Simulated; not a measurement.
# H4I6O2K2, r2SCAN: a self-consistent calculation at fixed positions

Program: an electronic-structure code (development build), plane waves with its own PAW datasets. The cell is a slab in vacuum. It was generated, and needn't be a real material.

## Input

Lengths are in Å, energies in eV and positions fractional. Keys for the starting density, mixing and convergence are left out.

```yaml
crystal:
  lattice:
    - [8.795411, 0.0, 0.0]
    - [0.02749, -10.265541, 0.0]
    - [0.0, 0.0, 13.582363]
  atoms:
    - { symbol: H, position: [0.391574, 0.795095, 0.214587] }
    - { symbol: H, position: [0.864533, 0.21304, 0.045743] }
    - { symbol: H, position: [0.361677, 0.650898, 0.211436] }
    - { symbol: H, position: [0.836048, 0.346653, 0.037775] }
    - { symbol: I, position: [0.028599, 0.031282, 0.213445] }
    - { symbol: I, position: [0.504657, 0.966921, 0.042084] }
    - { symbol: O, position: [0.303319, 0.732025, 0.217737] }
    - { symbol: O, position: [0.795835, 0.273251, 0.044629] }
    - { symbol: I, position: [0.414937, 0.453575, 0.050757] }
    - { symbol: I, position: [0.928451, 0.550823, 0.227413] }
    - { symbol: K, position: [0.119289, 0.765355, 0.0494] }
    - { symbol: K, position: [0.636851, 0.249954, 0.216848] }
    - { symbol: I, position: [0.208886, 0.248819, 0.128986] }
    - { symbol: I, position: [0.7304, 0.760411, 0.306713] }
kpoints:
  mp_grid: { grid: [2, 2, 1], shift: [0.5, 0.5, 0.0] }
magnetization:
  spin_polarized: false
scf:
  occupations: { method: gaussian, width: 0.0771 }
  lower_state_search: "off"
hamiltonian:
  pseudopotentials: { kind: paw }
  xc: r2scan
basis:
  ecutwfc: 500
```

## Result

- Free energy: -49458.4068 eV per cell, -3532.7433 eV per atom (its zero depends on the PAW datasets)
- Energy extrapolated to zero smearing: -49458.4064 eV per cell
- Valence electrons: 136
- k-points at the start of the run: 2
- Spin: not polarised

Electrons near each atom are the smooth valence density's integral over a sphere (radii in Å: H 0.66, I 1.40, O 0.95, K 1.40). The spheres may overlap, only waves up to 11 Å⁻¹ are summed, and the values aren't ionic charges.

| Atom | Electrons |
|---|---|
| H 1 | 0.94 |
| H 2 | 1.37 |
| H 3 | 1.02 |
| H 4 | 1.46 |
| I 5 | 15.04 |
| I 6 | 15.04 |
| O 7 | 5.94 |
| O 8 | 6.23 |
| I 9 | 15.05 |
| I 10 | 14.96 |
| K 11 | 7.78 |
| K 12 | 7.78 |
| I 13 | 14.94 |
| I 14 | 14.96 |

Long-wave Fourier components of the smooth valence density, as its integral over the cell times exp(-iG·r), in electrons:

| h k l | d, Å | Re | Im |
|---|---|---|---|
| 0 0 1 | 13.582 | 62.6 | -90.2 |
| 0 1 0 | 10.265 | 0.95 | 0.61 |
| 1 0 0 | 8.795 | 2.31 | -2.35 |
| 0 1 1 | 8.190 | 6.01 | -16.9 |
| 0 1 -1 | 8.190 | -3.35 | -17.6 |
| 1 0 1 | 7.383 | -8.51 | -36.7 |
| 1 0 -1 | 7.383 | -17.5 | -4.67 |
| 0 0 2 | 6.791 | -16.1 | -47.5 |
| 1 1 0 | 6.688 | -10.6 | 0.33 |
| 1 -1 0 | 6.670 | 10.0 | -2.10 |
| 1 1 1 | 6.000 | 0.74 | 16.0 |
| 1 1 -1 | 6.000 | 10.4 | -4.37 |
| 1 -1 1 | 5.987 | -12.2 | -11.3 |
| 1 -1 -1 | 5.987 | -2.04 | 16.3 |

This state isn't known to be the ground state.
